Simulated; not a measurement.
# Te8Mo4, PBE: a self-consistent calculation at fixed positions

Program: an electronic-structure code (development build), plane waves with its own PAW datasets. The cell matches entry 2310356 of the Crystallography Open Database, at 0.972 times its volume per atom.

## Input

Lengths are in Å, energies in eV and positions fractional. Keys for the starting density, mixing and convergence are left out.

```yaml
crystal:
  lattice:
    - [6.271163, 0.0, 0.0]
    - [0.0, 3.436756, 0.0]
    - [-0.93799, 0.0, 13.699092]
  atoms:
    - { symbol: Te, position: [0.5568, 0.75, 0.3516] }
    - { symbol: Te, position: [0.4432, 0.25, 0.6484] }
    - { symbol: Te, position: [0.5888, 0.25, 0.1045] }
    - { symbol: Te, position: [0.4112, 0.75, 0.8955] }
    - { symbol: Te, position: [0.097, 0.75, 0.1486] }
    - { symbol: Te, position: [0.903, 0.25, 0.8514] }
    - { symbol: Mo, position: [0.3181, 0.75, 0.5066] }
    - { symbol: Mo, position: [0.6819, 0.25, 0.4934] }
    - { symbol: Te, position: [0.0563, 0.25, 0.3955] }
    - { symbol: Te, position: [0.9437, 0.75, 0.6045] }
    - { symbol: Mo, position: [0.1833, 0.25, 0.0074] }
    - { symbol: Mo, position: [0.8167, 0.75, 0.9926] }
kpoints:
  mp_grid: { grid: [3, 5, 2], shift: [0.0, 0.0, 0.0] }
magnetization:
  spin_polarized: false
scf:
  occupations: { method: fermi_dirac }
  lower_state_search: "off"
hamiltonian:
  pseudopotentials: { kind: paw }
  xc: pbe
basis:
  ecutwfc: 420
```

## Result

- Free energy: -75666.4920 eV per cell, -6305.5410 eV per atom (its zero depends on the PAW datasets)
- Energy extrapolated to zero smearing: -75666.4207 eV per cell
- Valence electrons: 184
- k-points at the start of the run: 12
- Spin: not polarised

Electrons near each atom are the smooth valence density's integral over a sphere (radii in Å: Te 1.40, Mo 1.40). The spheres may overlap, only waves up to 11 Å⁻¹ are summed, and the values aren't ionic charges.

| Atom | Electrons |
|---|---|
| Te 1 | 14.24 |
| Te 2 | 14.24 |
| Te 3 | 14.18 |
| Te 4 | 14.18 |
| Te 5 | 14.24 |
| Te 6 | 14.24 |
| Mo 7 | 12.79 |
| Mo 8 | 12.79 |
| Te 9 | 14.18 |
| Te 10 | 14.18 |
| Mo 11 | 12.80 |
| Mo 12 | 12.80 |

Long-wave Fourier components of the smooth valence density, as its integral over the cell times exp(-iG·r), in electrons:

| h k l | d, Å | Re | Im |
|---|---|---|---|
| 0 0 1 | 13.699 | -0.04 | 0.00 |
| 0 0 2 | 6.849 | 47.1 | 0.00 |
| 1 0 0 | 6.256 | -0.94 | 0.00 |
| 1 0 -1 | 5.844 | 11.3 | 0.00 |
| 1 0 1 | 5.550 | 7.24 | 0.00 |
| 1 0 -2 | 4.785 | 5.52 | 0.00 |
| 0 0 3 | 4.566 | -0.08 | 0.00 |
| 1 0 2 | 4.470 | -3.04 | 0.00 |
| 1 0 -3 | 3.815 | -7.80 | 0.00 |
| 1 0 3 | 3.574 | -4.03 | 0.00 |
| 0 0 4 | 3.425 | -36.4 | 0.00 |
| 0 1 1 | 3.333 | 6.32 | 0.00 |
| 0 1 -1 | 3.333 | -6.32 | 0.00 |
| 2 0 0 | 3.128 | 23.4 | 0.00 |

This state isn't known to be the ground state.
